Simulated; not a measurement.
# Co2N2, r2SCAN: a self-consistent calculation at fixed positions

Program: an electronic-structure code (development build), plane waves with its own PAW datasets. The cell is a known structure type with other elements put in, at an estimated volume. It was generated, and needn't be a real material.

## Input

Lengths are in Å, energies in eV and positions fractional. Keys for the starting density, mixing and convergence are left out.

```yaml
crystal:
  lattice:
    - [4.06164659, 2.0308233, 2.0308233]
    - [2.0308233, 4.06164659, 2.0308233]
    - [2.0308233, 2.0308233, 4.06164659]
  atoms:
    - { symbol: Co, position: [0.0, 0.0, 0.0], spin: 4.0 }
    - { symbol: Co, position: [0.5, 0.5, 0.5], spin: 4.0 }
    - { symbol: "N", position: [0.25, 0.25, 0.25] }
    - { symbol: "N", position: [0.75, 0.75, 0.75] }
kpoints:
  mp_grid: { grid: [7, 7, 7], shift: [0.5, 0.5, 0.5] }
magnetization:
  spin_polarized: true
scf:
  occupations: { method: fermi_dirac, width: 0.0536 }
hamiltonian:
  pseudopotentials: { kind: paw }
  xc: r2scan
basis:
  ecutwfc: 500
```

## Result

- Free energy: -11031.3003 eV per cell, -2757.8251 eV per atom (its zero depends on the PAW datasets)
- Energy extrapolated to zero smearing: -11031.2889 eV per cell
- Valence electrons: 44
- k-points at the start of the run: 172 (the crystal's symmetry wasn't imposed)
- Spin: collinear, with every site's spin moment under 0.01 μB

Electrons near each atom are the smooth valence density's integral over a sphere (radii in Å: Co 1.39, N 1.02). The spheres may overlap, only waves up to 11 Å⁻¹ are summed, and the values aren't ionic charges.

| Atom | Electrons |
|---|---|
| Co 1 | 17.18 |
| Co 2 | 17.18 |
| N 3 | 4.94 |
| N 4 | 4.94 |

Long-wave Fourier components of the smooth valence density, as its integral over the cell times exp(-iG·r), in electrons:

| h k l | d, Å | Re | Im |
|---|---|---|---|
| 2 2 2 | 2.345 | 16.4 | 0.00 |
| 0 1 1 | 2.345 | 16.4 | 0.00 |
| 1 0 1 | 2.345 | 16.4 | 0.00 |
| 1 1 0 | 2.345 | 16.4 | 0.00 |
| 1 1 2 | 2.031 | 23.6 | 0.00 |
| 1 2 1 | 2.031 | 23.6 | 0.00 |
| 2 1 1 | 2.031 | 23.6 | 0.00 |
| 2 3 3 | 1.436 | 15.2 | 0.00 |
| 3 2 3 | 1.436 | 15.2 | 0.00 |
| 3 3 2 | 1.436 | 15.2 | 0.00 |
| 1 0 -1 | 1.436 | 15.2 | 0.00 |
| 1 -1 0 | 1.436 | 15.2 | 0.00 |
| 0 1 -1 | 1.436 | 15.2 | 0.00 |
| 3 3 4 | 1.225 | 9.54 | 0.00 |

This state isn't known to be the ground state.
